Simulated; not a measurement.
# BaTl2Sn2, HSE06: a self-consistent calculation at fixed positions

Program: an electronic-structure code (development build), plane waves with its own PAW datasets. The cell is a known structure type with other elements put in, at an estimated volume. It was generated, and needn't be a real material.

## Input

Lengths are in Å, energies in eV and positions fractional. Keys for the starting density, mixing and convergence are left out.

```yaml
crystal:
  lattice:
    - [0.0, 5.063133, 0.0]
    - [5.063133, 0.0, 0.0]
    - [2.531567, 2.531567, -5.973655]
  atoms:
    - { symbol: Ba, position: [0.0, 0.0, 0.0] }
    - { symbol: Tl, position: [0.75, 0.25, 0.5] }
    - { symbol: Tl, position: [0.25, 0.75, 0.5] }
    - { symbol: Sn, position: [0.376, 0.376, 0.248] }
    - { symbol: Sn, position: [0.624, 0.624, 0.752] }
kpoints:
  mp_grid: { grid: [2, 2, 2], shift: [0, 0, 0] }
magnetization:
  spin_polarized: false
scf:
  occupations: { method: fermi_dirac }
hamiltonian:
  pseudopotentials: { kind: paw }
  xc: hse06
basis:
  ecutwfc: 420
```

## Result

The hybrid ran on the mesh above. Its free energy and density were then corrected to a 4×4×3 mesh, by adding the change that a PBE run showed between the two meshes.

- Free energy: -40907.5376 eV per cell, -8181.5075 eV per atom (its zero depends on the PAW datasets)
- Valence electrons: 64
- k-points at the start of the run: 4
- Spin: not polarised

Electrons near each atom are the smooth valence density's integral over a sphere (radii in Å: Ba 1.40, Tl 1.40, Sn 1.40). The spheres may overlap, only waves up to 11 Å⁻¹ are summed, and the values aren't ionic charges.

| Atom | Electrons |
|---|---|
| Ba 1 | 7.31 |
| Tl 2 | 11.41 |
| Tl 3 | 11.41 |
| Sn 4 | 12.28 |
| Sn 5 | 12.28 |

Long-wave Fourier components of the smooth valence density, as its integral over the cell times exp(-iG·r), in electrons:

| h k l | d, Å | Re | Im |
|---|---|---|---|
| 0 0 1 | 5.974 | -14.2 | 0.00 |
| 0 1 0 | 4.662 | -9.54 | 0.00 |
| 0 1 1 | 4.662 | -9.55 | 0.00 |
| 1 0 0 | 4.662 | -9.54 | 0.00 |
| 1 0 1 | 4.662 | -9.55 | 0.00 |
| 1 1 1 | 3.580 | 6.66 | 0.00 |
| 1 -1 0 | 3.580 | 6.65 | 0.00 |
| 0 1 2 | 3.130 | 15.4 | 0.00 |
| 0 1 -1 | 3.130 | 15.4 | 0.00 |
| 1 0 2 | 3.130 | 15.4 | 0.00 |
| 1 0 -1 | 3.130 | 15.4 | 0.00 |
| 1 1 0 | 3.071 | 17.9 | 0.00 |
| 1 1 2 | 3.071 | 17.9 | 0.00 |
| 1 -1 1 | 3.071 | 17.9 | 0.00 |

This state isn't known to be the ground state.
